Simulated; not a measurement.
# P4Si2Mg2, a composed functional: a self-consistent calculation at fixed positions

Program: an electronic-structure code (development build), plane waves with its own PAW datasets. The cell is strained, with displaced atoms. It was generated, and needn't be a real material.

## Input

Lengths are in Å, energies in eV and positions fractional. Keys for the starting density, mixing and convergence are left out.

```yaml
crystal:
  lattice:
    - [0.016953, 5.617497, -0.042543]
    - [5.694793, 0.016953, 0.057236]
    - [2.805432, 2.854717, -4.95192]
  atoms:
    - { symbol: P, position: [0.654278, 0.119675, 0.24985] }
    - { symbol: P, position: [0.887243, 0.908515, 0.74809] }
    - { symbol: P, position: [0.099684, 0.634096, 0.245966] }
    - { symbol: P, position: [0.376674, 0.353132, 0.737163] }
    - { symbol: Si, position: [0.00858, 0.996773, 0.997577] }
    - { symbol: Si, position: [0.717985, 0.26622, 0.499802] }
    - { symbol: Mg, position: [0.26752, 0.787704, 0.472955] }
    - { symbol: Mg, position: [0.49708, 0.485227, 0.000549] }
kpoints:
  mp_grid: { grid: [4, 4, 4], shift: [0.0, 0.0, 0.0] }
magnetization:
  spin_polarized: false
scf:
  occupations: { method: fermi_dirac, width: 0.0963 }
  lower_state_search: "off"
hamiltonian:
  pseudopotentials: { kind: paw }
  xc: { exchange: r2scan, correlation: pbe }
basis:
  ecutwfc: 500
```

## Result

- Free energy: -8171.8943 eV per cell, -1021.4868 eV per atom (its zero depends on the PAW datasets)
- Energy extrapolated to zero smearing: -8171.8943 eV per cell
- Valence electrons: 48
- k-points at the start of the run: 36
- Spin: not polarised

Electrons near each atom are the smooth valence density's integral over a sphere (radii in Å: P 1.39, Si 1.40, Mg 1.40). The spheres may overlap, only waves up to 11 Å⁻¹ are summed, and the values aren't ionic charges.

| Atom | Electrons |
|---|---|
| P 1 | 4.91 |
| P 2 | 4.73 |
| P 3 | 4.79 |
| P 4 | 4.98 |
| Si 5 | 3.75 |
| Si 6 | 3.69 |
| Mg 7 | 9.30 |
| Mg 8 | 9.14 |

Long-wave Fourier components of the smooth valence density, as its integral over the cell times exp(-iG·r), in electrons:

| h k l | d, Å | Re | Im |
|---|---|---|---|
| 0 1 0 | 4.982 | -3.22 | 4.47 |
| 0 0 1 | 4.958 | -0.12 | -1.41 |
| 1 0 1 | 4.920 | -4.88 | 5.36 |
| 0 1 1 | 4.895 | -5.21 | -5.86 |
| 1 0 0 | 4.856 | -6.46 | -5.69 |
| 1 1 1 | 4.011 | 0.21 | 2.18 |
| 1 -1 0 | 3.986 | 0.18 | -2.35 |
| 1 -1 1 | 3.145 | 16.2 | 9.99 |
| 1 1 0 | 3.124 | 16.6 | 6.48 |
| 1 1 2 | 3.113 | 16.7 | -7.14 |
| 1 -1 -1 | 3.069 | 16.1 | -8.32 |
| 0 1 -1 | 2.884 | -9.37 | -6.39 |
| 1 0 2 | 2.868 | -5.43 | -6.36 |
| 0 2 1 | 2.847 | 8.80 | -0.89 |

This state isn't known to be the ground state.
